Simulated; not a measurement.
# Pd2CeGa3, PBE: a self-consistent calculation at fixed positions

Program: an electronic-structure code (development build), plane waves with its own PAW datasets. The cell matches entry 1527129 of the Crystallography Open Database, at 0.992 times its volume per atom.

## Input

Lengths are in Å, energies in eV and positions fractional. Keys for the starting density, mixing and convergence are left out.

```yaml
crystal:
  lattice:
    - [5.382207, 0.0, 0.0]
    - [-2.691104, 4.661132, 0.0]
    - [0.0, 0.0, 4.242534]
  atoms:
    - { symbol: Pd, position: [0.3333, 0.6667, 0.0] }
    - { symbol: Pd, position: [0.6666, 0.3333, 0.0] }
    - { symbol: Ce, position: [0.0, 0.0, 0.0] }
    - { symbol: Ga, position: [0.5, 0.0, 0.5] }
    - { symbol: Ga, position: [0.5, 0.5, 0.5] }
    - { symbol: Ga, position: [0.0, 0.5, 0.5] }
kpoints:
  mp_grid: { grid: [4, 4, 4], shift: [0.0, 0.0, 0.0] }
magnetization:
  spin_polarized: false
scf:
  occupations: { method: fermi_dirac }
  lower_state_search: "off"
hamiltonian:
  pseudopotentials: { kind: paw }
  xc: pbe
basis:
  ecutwfc: 420
```

## Result

- Free energy: -31874.5990 eV per cell, -5312.4332 eV per atom (its zero depends on the PAW datasets)
- Energy extrapolated to zero smearing: -31874.4876 eV per cell
- Valence electrons: 87
- k-points at the start of the run: 21
- Spin: not polarised

Electrons near each atom are the smooth valence density's integral over a sphere (radii in Å: Pd 1.40, Ce 1.40, Ga 1.40). The spheres may overlap, only waves up to 11 Å⁻¹ are summed, and the values aren't ionic charges.

| Atom | Electrons |
|---|---|
| Pd 1 | 17.48 |
| Pd 2 | 17.48 |
| Ce 3 | 9.20 |
| Ga 4 | 12.24 |
| Ga 5 | 12.25 |
| Ga 6 | 12.25 |

Long-wave Fourier components of the smooth valence density, as its integral over the cell times exp(-iG·r), in electrons:

| h k l | d, Å | Re | Im |
|---|---|---|---|
| 0 1 0 | 4.661 | -18.1 | 0.00 |
| 1 0 0 | 4.661 | -18.1 | 0.00 |
| 1 -1 0 | 4.661 | -18.1 | 0.00 |
| 0 0 1 | 4.242 | 4.03 | 0.00 |
| 0 1 1 | 3.138 | 2.10 | 0.00 |
| 0 1 -1 | 3.138 | 2.10 | 0.00 |
| 1 0 1 | 3.138 | 2.09 | 0.00 |
| 1 0 -1 | 3.138 | 2.09 | 0.00 |
| 1 -1 1 | 3.138 | 2.09 | 0.00 |
| 1 -1 -1 | 3.138 | 2.09 | 0.00 |
| 1 1 0 | 2.691 | 16.2 | 0.01 |
| 1 -2 0 | 2.691 | 16.2 | 0.01 |
| 2 -1 0 | 2.691 | 16.2 | 0.01 |
| 0 2 0 | 2.331 | 16.7 | 0.00 |

This state isn't known to be the ground state.
